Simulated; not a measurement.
# PbNiF6, r2SCAN +U: a self-consistent calculation at fixed positions

Program: an electronic-structure code (development build), plane waves with its own PAW datasets. The cell is strained, with displaced atoms. It was generated, and needn't be a real material.

## Input

Lengths are in Å, energies in eV and positions fractional. Keys for the starting density, mixing and convergence are left out.

```yaml
crystal:
  lattice:
    - [2.677045, 4.321974, 0.093482]
    - [-2.599058, 4.276948, 0.029272]
    - [0.031518, -2.802823, 4.779275]
  atoms:
    - { symbol: Pb, position: [0.475958, 0.494712, 0.490895] }
    - { symbol: Ni, position: [0.013336, 0.981549, 0.97841] }
    - { symbol: F, position: [0.257004, 0.597879, 0.739887] }
    - { symbol: F, position: [0.92686, 0.187971, 0.76399] }
    - { symbol: F, position: [0.625435, 0.892234, 0.772839] }
    - { symbol: F, position: [0.776477, 0.401356, 0.251531] }
    - { symbol: F, position: [0.079646, 0.772572, 0.239982] }
    - { symbol: F, position: [0.375587, 0.080962, 0.246713] }
kpoints:
  mp_grid: { grid: [4, 4, 4], shift: [0.0, 0.0, 0.5] }
magnetization:
  spin_polarized: true
scf:
  occupations: { method: gaussian, width: 0.0283 }
hamiltonian:
  pseudopotentials: { kind: paw }
  xc: r2scan
  hubbard:
    projectors: all-electron-ortho-atomic
    sites:
      - { species: Ni, l: d, u_eff: 4.42 }
      - { species: F, l: p, u_eff: 0.0 }
    v: [{ species: [Ni, F], l: [d, p], v: 0.73, r_cut: 2.039 }]
basis:
  ecutwfc: 500
```

## Result

- Free energy: -22622.7245 eV per cell, -2827.8406 eV per atom (its zero depends on the PAW datasets)
- Energy extrapolated to zero smearing: -22622.7245 eV per cell
- Valence electrons: 74
- k-points at the start of the run: 32
- Spin: collinear
- Total spin moment of the cell: about 2.0 μB

Electrons near each atom are the smooth valence density's integral over a sphere (radii in Å: Pb 1.40, Ni 1.38, F 0.96). The spheres may overlap, only waves up to 11 Å⁻¹ are summed, and the values aren't ionic charges. The spin moments are the program's own, from other spheres that don't overlap.

| Atom | Electrons | Spin moment, μB |
|---|---|---|
| Pb 1 | 12.07 | 0.01 |
| Ni 2 | 18.22 | 1.63 |
| F 3 | 6.81 | 0.03 |
| F 4 | 6.81 | 0.03 |
| F 5 | 6.71 | 0.03 |
| F 6 | 6.67 | 0.03 |
| F 7 | 6.71 | 0.02 |
| F 8 | 6.73 | 0.03 |

Long-wave Fourier components of the smooth valence density, as its integral over the cell times exp(-iG·r), in electrons:

| h k l | d, Å | Re | Im |
|---|---|---|---|
| 0 0 1 | 4.818 | 6.80 | 1.42 |
| 1 0 0 | 4.366 | 8.65 | -2.94 |
| 0 1 0 | 4.256 | 8.91 | 2.67 |
| 1 1 -1 | 4.089 | 8.69 | -4.81 |
| 0 1 -1 | 3.807 | 26.9 | -1.19 |
| 1 0 -1 | 3.780 | 25.2 | -0.37 |
| 1 1 0 | 3.739 | 25.8 | 1.26 |
| 1 0 1 | 2.874 | 18.2 | 2.01 |
| 0 1 1 | 2.800 | 18.8 | 4.74 |
| 1 1 -2 | 2.729 | 15.1 | -0.58 |
| 1 -1 0 | 2.637 | 8.43 | -0.55 |
| 2 1 -1 | 2.536 | 2.95 | -0.77 |
| 1 2 -1 | 2.500 | 1.99 | -1.54 |
| 0 1 -2 | 2.433 | 2.65 | -3.76 |

This state isn't known to be the ground state.
